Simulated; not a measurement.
# RhLiSb2, r2SCAN with spin-orbit coupling: a self-consistent calculation at fixed positions

Program: an electronic-structure code (development build), plane waves with its own PAW datasets. The cell is a known structure type with other elements put in, at an estimated volume. It was generated, and needn't be a real material.

## Input

Lengths are in Å, energies in eV and positions fractional. Keys for the starting density, mixing and convergence are left out.

```yaml
crystal:
  lattice:
    - [3.882606, 0.0, 0.0]
    - [-1.941303, 3.362439, 0.0]
    - [-1.941303, 1.120813, 6.128179]
  atoms:
    - { symbol: Rh, position: [0.0, 0.0, 0.0] }
    - { symbol: Li, position: [0.5, 0.5, 0.5] }
    - { symbol: Sb, position: [0.25, 0.75, 0.75] }
    - { symbol: Sb, position: [0.75, 0.25, 0.25] }
kpoints:
  mp_grid: { grid: [5, 5, 3], shift: [0.5, 0.5, 0.0] }
magnetization:
  noncollinear: true
  spin_orbit: true
scf:
  occupations: { method: fermi_dirac, width: 0.0351 }
hamiltonian:
  pseudopotentials: { kind: paw_fr }
  xc: r2scan
basis:
  ecutwfc: 500
```

## Result

- Free energy: -19591.0662 eV per cell, -4897.7666 eV per atom (its zero depends on the PAW datasets)
- Energy extrapolated to zero smearing: -19591.0614 eV per cell
- Valence electrons: 50
- k-points at the start of the run: 24
- Spin: spinor wavefunctions, with every site's spin moment under 0.01 μB

Electrons near each atom are the smooth valence density's integral over a sphere (radii in Å: Rh 1.40, Li 1.40, Sb 1.40). The spheres may overlap, only waves up to 11 Å⁻¹ are summed, and the values aren't ionic charges.

| Atom | Electrons |
|---|---|
| Rh 1 | 16.31 |
| Li 2 | 2.90 |
| Sb 3 | 13.16 |
| Sb 4 | 13.16 |

Long-wave Fourier components of the smooth valence density, as its integral over the cell times exp(-iG·r), in electrons:

| h k l | d, Å | Re | Im |
|---|---|---|---|
| 0 0 1 | 6.128 | 12.6 | 0.00 |
| 1 0 0 | 3.308 | 9.70 | 0.00 |
| 0 1 0 | 3.308 | 9.70 | 0.00 |
| 1 -1 -1 | 3.308 | 9.71 | 0.00 |
| 1 0 -1 | 3.158 | -5.44 | 0.00 |
| 0 1 1 | 3.158 | -5.44 | 0.00 |
| 1 -1 0 | 3.158 | -5.41 | 0.00 |
| 0 0 2 | 3.064 | -5.23 | 0.00 |
| 0 1 -1 | 2.714 | 27.6 | 0.00 |
| 1 0 1 | 2.714 | 27.6 | 0.00 |
| 1 -1 -2 | 2.714 | 27.6 | 0.00 |
| 0 1 2 | 2.481 | 7.30 | 0.00 |
| 1 0 -2 | 2.481 | 7.30 | 0.00 |
| 1 -1 1 | 2.481 | 7.31 | 0.00 |

This state isn't known to be the ground state.
